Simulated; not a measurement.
# Ba2CoO6W, r2SCAN +U: a self-consistent calculation at fixed positions

Program: an electronic-structure code (development build), plane waves with its own PAW datasets. The cell is strained, with displaced atoms. It was generated, and needn't be a real material.

## Input

Lengths are in Å, energies in eV and positions fractional. Keys for the starting density, mixing and convergence are left out.

```yaml
crystal:
  lattice:
    - [0.043564, 3.971694, 3.83677]
    - [3.959825, 0.008876, 3.871459]
    - [3.994697, 4.041255, -0.025996]
  atoms:
    - { symbol: Ba, position: [0.240264, 0.251532, 0.251927] }
    - { symbol: Ba, position: [0.74764, 0.748958, 0.747352] }
    - { symbol: Co, position: [0.011521, 0.982451, 0.009253] }
    - { symbol: O, position: [0.74043, 0.275558, 0.255264] }
    - { symbol: O, position: [0.253663, 0.737686, 0.264827] }
    - { symbol: O, position: [0.264671, 0.738375, 0.73799] }
    - { symbol: O, position: [0.73991, 0.257268, 0.73669] }
    - { symbol: O, position: [0.254405, 0.265454, 0.745596] }
    - { symbol: O, position: [0.744351, 0.738058, 0.245975] }
    - { symbol: W, position: [0.503661, 0.486798, 0.496308] }
kpoints:
  mp_grid: { grid: [4, 4, 4], shift: [0.0, 0.0, 0.5] }
magnetization:
  spin_polarized: false
scf:
  occupations: { method: fermi_dirac }
  lower_state_search: "off"
hamiltonian:
  pseudopotentials: { kind: paw }
  xc: r2scan
  hubbard:
    projectors: all-electron-ortho-atomic
    sites:
      - { species: Co, l: d, u_eff: 5.71 }
      - { species: W, l: d, u_eff: 3.39 }
basis:
  ecutwfc: 500
```

## Result

- Free energy: -30871.1750 eV per cell, -3087.1175 eV per atom (its zero depends on the PAW datasets)
- Energy extrapolated to zero smearing: -30871.1267 eV per cell
- Valence electrons: 87
- k-points at the start of the run: 32
- Spin: not polarised

Electrons near each atom are the smooth valence density's integral over a sphere (radii in Å: Ba 1.40, Co 1.39, O 0.95, W 1.40). The spheres may overlap, only waves up to 11 Å⁻¹ are summed, and the values aren't ionic charges.

| Atom | Electrons |
|---|---|
| Ba 1 | 7.46 |
| Ba 2 | 7.46 |
| Co 3 | 16.81 |
| O 4 | 5.89 |
| O 5 | 5.83 |
| O 6 | 5.80 |
| O 7 | 5.81 |
| O 8 | 5.88 |
| O 9 | 5.84 |
| W 10 | 13.98 |

Eigenvalues of the Hubbard occupation matrices (for one spin):

- Co 3 3d: 0.15 0.61 0.99 0.99 0.99
- W 10 5d: 0.36 0.36 0.36 0.39 0.40

Long-wave Fourier components of the smooth valence density, as its integral over the cell times exp(-iG·r), in electrons:

| h k l | d, Å | Re | Im |
|---|---|---|---|
| 0 0 1 | 4.599 | 2.83 | -1.06 |
| 1 1 1 | 4.559 | 1.59 | -1.03 |
| 0 1 0 | 4.547 | 1.61 | 0.92 |
| 1 0 0 | 4.494 | 3.25 | -0.83 |
| 1 0 1 | 4.001 | 23.0 | -2.04 |
| 0 1 1 | 3.955 | 23.0 | 2.19 |
| 1 1 0 | 3.867 | 23.0 | 0.53 |
| 1 1 2 | 2.841 | 16.3 | 0.34 |
| 0 1 -1 | 2.802 | 15.9 | 2.00 |
| 1 -1 0 | 2.785 | 15.7 | -2.80 |
| 1 2 1 | 2.768 | 16.0 | 3.42 |
| 1 0 -1 | 2.761 | 15.7 | 0.46 |
| 2 1 1 | 2.759 | 15.7 | -1.39 |
| 1 0 2 | 2.426 | 7.14 | -2.19 |

This state isn't known to be the ground state.
